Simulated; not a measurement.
# C3Al6N2, r2SCAN: a self-consistent calculation at fixed positions

Program: an electronic-structure code (development build), plane waves with its own PAW datasets. The cell matches entry 1536209 of the Crystallography Open Database, at 1.048 times its volume per atom.

## Input

Lengths are in Å, energies in eV and positions fractional. Keys for the starting density, mixing and convergence are left out.

```yaml
crystal:
  lattice:
    - [1.649857, 2.857635, 0.0]
    - [-1.649857, 2.857635, 0.0]
    - [0.0, -1.905087, 13.555778]
  atoms:
    - { symbol: C, position: [0.0, 0.0, 0.0] }
    - { symbol: Al, position: [0.8079, 0.8079, 0.4237] }
    - { symbol: Al, position: [0.1921, 0.1921, 0.5763] }
    - { symbol: Al, position: [0.6909, 0.6909, 0.0727] }
    - { symbol: Al, position: [0.3091, 0.3091, 0.9273] }
    - { symbol: C, position: [0.1346, 0.1346, 0.4038] }
    - { symbol: C, position: [0.8654, 0.8654, 0.5962] }
    - { symbol: Al, position: [0.0843, 0.0843, 0.2529] }
    - { symbol: Al, position: [0.9157, 0.9157, 0.7471] }
    - { symbol: "N", position: [0.7402, 0.7402, 0.2206] }
    - { symbol: "N", position: [0.2598, 0.2598, 0.7794] }
kpoints:
  mp_grid: { grid: [6, 6, 2], shift: [0.5, 0.5, 0.0] }
magnetization:
  spin_polarized: false
scf:
  occupations: { method: gaussian, width: 0.1451 }
  lower_state_search: "off"
hamiltonian:
  pseudopotentials: { kind: paw }
  xc: r2scan
basis:
  ecutwfc: 500
```

## Result

- Free energy: -4772.7925 eV per cell, -433.8902 eV per atom (its zero depends on the PAW datasets)
- Energy extrapolated to zero smearing: -4772.7824 eV per cell
- Valence electrons: 40
- k-points at the start of the run: 24
- Spin: not polarised

Electrons near each atom are the smooth valence density's integral over a sphere (radii in Å: C 1.06, Al 1.40, N 1.02). The spheres may overlap, only waves up to 11 Å⁻¹ are summed, and the values aren't ionic charges.

| Atom | Electrons |
|---|---|
| C 1 | 3.93 |
| Al 2 | 3.05 |
| Al 3 | 3.05 |
| Al 4 | 2.57 |
| Al 5 | 2.57 |
| C 6 | 4.13 |
| C 7 | 4.13 |
| Al 8 | 2.91 |
| Al 9 | 2.91 |
| N 10 | 5.04 |
| N 11 | 5.04 |

Long-wave Fourier components of the smooth valence density, as its integral over the cell times exp(-iG·r), in electrons:

| h k l | d, Å | Re | Im |
|---|---|---|---|
| 0 0 1 | 13.556 | -0.93 | 0.00 |
| 0 0 2 | 6.778 | -1.57 | 0.00 |
| 0 0 3 | 4.519 | 0.85 | 0.00 |
| 0 0 4 | 3.389 | 4.53 | 0.00 |
| 0 1 0 | 2.851 | 5.85 | 0.00 |
| 1 0 0 | 2.851 | 5.85 | 0.00 |
| 1 1 -1 | 2.851 | 5.86 | 0.00 |
| 1 1 0 | 2.830 | -5.65 | 0.00 |
| 0 1 -1 | 2.830 | -5.67 | 0.00 |
| 1 0 -1 | 2.830 | -5.67 | 0.00 |
| 1 1 -2 | 2.751 | 3.88 | 0.00 |
| 0 1 1 | 2.751 | 3.86 | 0.00 |
| 1 0 1 | 2.751 | 3.86 | 0.00 |
| 0 0 5 | 2.711 | 12.2 | 0.00 |

This state isn't known to be the ground state.
